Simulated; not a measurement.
# La3In, PBE: a self-consistent calculation at fixed positions

Program: an electronic-structure code (development build), plane waves with its own PAW datasets. The cell is strained, with displaced atoms. It was generated, and needn't be a real material.

## Input

Lengths are in Å, energies in eV and positions fractional. Keys for the starting density, mixing and convergence are left out.

```yaml
crystal:
  lattice:
    - [5.026505, -0.003033, -0.001547]
    - [-0.003033, 5.023433, -0.001805]
    - [-0.001547, -0.001805, 5.021873]
  atoms:
    - { symbol: La, position: [0.974047, 0.491783, 0.513364] }
    - { symbol: La, position: [0.506712, 0.998256, 0.496806] }
    - { symbol: La, position: [0.492944, 0.498458, 0.004705] }
    - { symbol: In, position: [0.011169, 0.992202, 0.990633] }
kpoints:
  mp_grid: { grid: [4, 4, 4], shift: [0.5, 0.5, 0.5] }
magnetization:
  spin_polarized: false
scf:
  occupations: { method: gaussian, width: 0.2634 }
  lower_state_search: "off"
hamiltonian:
  pseudopotentials: { kind: paw }
  xc: pbe
basis:
  ecutwfc: 420
```

## Result

- Free energy: -24349.4061 eV per cell, -6087.3515 eV per atom (its zero depends on the PAW datasets)
- Energy extrapolated to zero smearing: -24349.3146 eV per cell
- Valence electrons: 46
- k-points at the start of the run: 32
- Spin: not polarised

Electrons near each atom are the smooth valence density's integral over a sphere (radii in Å: La 1.40, In 1.40). The spheres may overlap, only waves up to 11 Å⁻¹ are summed, and the values aren't ionic charges.

| Atom | Electrons |
|---|---|
| La 1 | 8.32 |
| La 2 | 8.31 |
| La 3 | 8.31 |
| In 4 | 11.50 |

Long-wave Fourier components of the smooth valence density, as its integral over the cell times exp(-iG·r), in electrons:

| h k l | d, Å | Re | Im |
|---|---|---|---|
| 1 0 0 | 5.027 | 3.02 | 0.45 |
| 0 1 0 | 5.023 | 3.13 | 0.14 |
| 0 0 1 | 5.022 | 3.15 | 0.88 |
| 1 -1 0 | 3.555 | 3.57 | -1.16 |
| 1 0 -1 | 3.554 | 3.69 | -3.07 |
| 0 1 -1 | 3.553 | 3.55 | 0.45 |
| 1 0 1 | 3.551 | 3.61 | -0.70 |
| 1 1 0 | 3.551 | 3.71 | -0.84 |
| 0 1 1 | 3.550 | 3.55 | 0.71 |
| 1 -1 1 | 2.902 | 18.4 | -0.43 |
| 1 -1 -1 | 2.902 | 18.3 | -0.60 |
| 1 1 -1 | 2.901 | 18.2 | 0.63 |
| 1 1 1 | 2.898 | 18.4 | 0.81 |
| 2 0 0 | 2.513 | 14.4 | -0.01 |

This state isn't known to be the ground state.
